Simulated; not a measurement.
# Sr2Au2Tl2, r2SCANh: a self-consistent calculation at fixed positions

Program: an electronic-structure code (development build), plane waves with its own PAW datasets. The cell is a known structure type with other elements put in, at an estimated volume. It was generated, and needn't be a real material.

## Input

Lengths are in Å, energies in eV and positions fractional. Keys for the starting density, mixing and convergence are left out.

```yaml
crystal:
  lattice:
    - [2.366493, 4.098885, 0.0]
    - [-2.366493, 4.098885, 0.0]
    - [0.0, 0.0, 8.564781]
  atoms:
    - { symbol: Sr, position: [0.3333, 0.3334, 0.25] }
    - { symbol: Sr, position: [0.6666, 0.6667, 0.75] }
    - { symbol: Au, position: [0.0, 0.0, 0.0] }
    - { symbol: Au, position: [0.0, 0.0, 0.5] }
    - { symbol: Tl, position: [0.3333, 0.3334, 0.75] }
    - { symbol: Tl, position: [0.6666, 0.6667, 0.25] }
kpoints:
  mp_grid: { grid: [3, 3, 1], shift: [0, 0, 0] }
magnetization:
  spin_polarized: false
scf:
  occupations: { method: fermi_dirac }
hamiltonian:
  pseudopotentials: { kind: paw }
  xc: r2scanh
basis:
  ecutwfc: 500
```

## Result

The hybrid ran on the mesh above. Its free energy and density were then corrected to a 5×5×2 mesh, by adding the change that an r2SCAN run showed between the two meshes.

- Free energy: -56347.8928 eV per cell, -9391.3155 eV per atom (its zero depends on the PAW datasets)
- Valence electrons: 84
- k-points at the start of the run: 4
- Spin: not polarised

Electrons near each atom are the smooth valence density's integral over a sphere (radii in Å: Sr 1.40, Au 1.40, Tl 1.40). The spheres may overlap, only waves up to 11 Å⁻¹ are summed, and the values aren't ionic charges.

| Atom | Electrons |
|---|---|
| Sr 1 | 8.21 |
| Sr 2 | 8.21 |
| Au 3 | 17.76 |
| Au 4 | 17.76 |
| Tl 5 | 11.45 |
| Tl 6 | 11.45 |

Long-wave Fourier components of the smooth valence density, as its integral over the cell times exp(-iG·r), in electrons:

| h k l | d, Å | Re | Im |
|---|---|---|---|
| 0 0 2 | 4.282 | -1.60 | 0.00 |
| 0 1 0 | 4.099 | 14.0 | 0.00 |
| 1 0 0 | 4.099 | 14.0 | 0.00 |
| 1 1 0 | 4.099 | 14.1 | 0.00 |
| 0 1 1 | 3.697 | 4.68 | 0.00 |
| 0 1 -1 | 3.697 | -4.68 | 0.00 |
| 1 0 1 | 3.697 | 4.68 | 0.00 |
| 1 0 -1 | 3.697 | -4.68 | 0.00 |
| 1 1 1 | 3.697 | -4.68 | 0.00 |
| 1 1 -1 | 3.697 | 4.68 | 0.00 |
| 0 1 2 | 2.961 | 34.5 | 0.00 |
| 0 1 -2 | 2.961 | 34.5 | 0.00 |
| 1 0 2 | 2.961 | 34.5 | 0.00 |
| 1 0 -2 | 2.961 | 34.5 | 0.00 |

This state isn't known to be the ground state.
